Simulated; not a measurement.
# Ni2Hg2O8, r2SCAN: a self-consistent calculation at fixed positions

Program: an electronic-structure code (development build), plane waves with its own PAW datasets. The cell is a known structure type with other elements put in, then strained and with its atoms displaced. It was generated, and needn't be a real material.

## Input

Lengths are in Å, energies in eV and positions fractional. Keys for the starting density, mixing and convergence are left out.

```yaml
crystal:
  lattice:
    - [-0.002718, 4.941374, -0.006318]
    - [4.940798, -0.002718, 0.0006]
    - [2.468389, 2.476188, -5.369874]
  atoms:
    - { symbol: Ni, position: [0.387164, 0.135889, 0.735669] }
    - { symbol: Ni, position: [0.620411, 0.880527, 0.257125] }
    - { symbol: Hg, position: [0.87545, 0.610178, 0.75366] }
    - { symbol: Hg, position: [0.123837, 0.385264, 0.251049] }
    - { symbol: O, position: [0.141503, 0.296569, 0.89411] }
    - { symbol: O, position: [0.774716, 0.952806, 0.417012] }
    - { symbol: O, position: [0.455212, 0.788962, 0.912569] }
    - { symbol: O, position: [0.312999, 0.642497, 0.422011] }
    - { symbol: O, position: [0.886118, 0.707993, 0.077408] }
    - { symbol: O, position: [0.213619, 0.047572, 0.570993] }
    - { symbol: O, position: [0.548488, 0.1991, 0.088695] }
    - { symbol: O, position: [0.699521, 0.365083, 0.575562] }
kpoints:
  mp_grid: { grid: [4, 4, 4], shift: [0.0, 0.0, 0.5] }
magnetization:
  spin_polarized: false
scf:
  occupations: { method: fermi_dirac }
  lower_state_search: "off"
hamiltonian:
  pseudopotentials: { kind: paw }
  xc: r2scan
basis:
  ecutwfc: 500
```

## Result

- Free energy: -43872.9467 eV per cell, -3656.0789 eV per atom (its zero depends on the PAW datasets)
- Energy extrapolated to zero smearing: -43872.7973 eV per cell
- Valence electrons: 124
- k-points at the start of the run: 32
- Spin: not polarised

Electrons near each atom are the smooth valence density's integral over a sphere (radii in Å: Ni 1.38, Hg 1.40, O 0.95). The spheres may overlap, only waves up to 11 Å⁻¹ are summed, and the values aren't ionic charges.

| Atom | Electrons |
|---|---|
| Ni 1 | 19.86 |
| Ni 2 | 20.18 |
| Hg 3 | 18.53 |
| Hg 4 | 18.52 |
| O 5 | 5.64 |
| O 6 | 5.67 |
| O 7 | 5.57 |
| O 8 | 5.69 |
| O 9 | 5.55 |
| O 10 | 5.58 |
| O 11 | 5.65 |
| O 12 | 5.71 |

Long-wave Fourier components of the smooth valence density, as its integral over the cell times exp(-iG·r), in electrons:

| h k l | d, Å | Re | Im |
|---|---|---|---|
| 0 0 1 | 5.367 | -2.77 | 0.30 |
| 1 0 1 | 4.493 | 5.03 | 0.66 |
| 0 1 0 | 4.489 | 0.69 | -1.14 |
| 0 1 1 | 4.488 | 2.43 | -0.84 |
| 1 0 0 | 4.484 | -4.88 | 0.28 |
| 1 -1 0 | 3.496 | -3.96 | 0.14 |
| 1 1 1 | 3.492 | 1.07 | 0.94 |
| 1 -1 1 | 2.932 | 49.4 | 1.04 |
| 1 1 2 | 2.929 | 53.5 | -1.88 |
| 1 -1 -1 | 2.927 | -49.8 | -1.46 |
| 1 1 0 | 2.925 | -50.6 | 1.78 |
| 1 0 2 | 2.902 | 4.92 | 0.81 |
| 0 1 -1 | 2.898 | -11.0 | 3.13 |
| 0 1 2 | 2.898 | -8.15 | 1.05 |

This state isn't known to be the ground state.
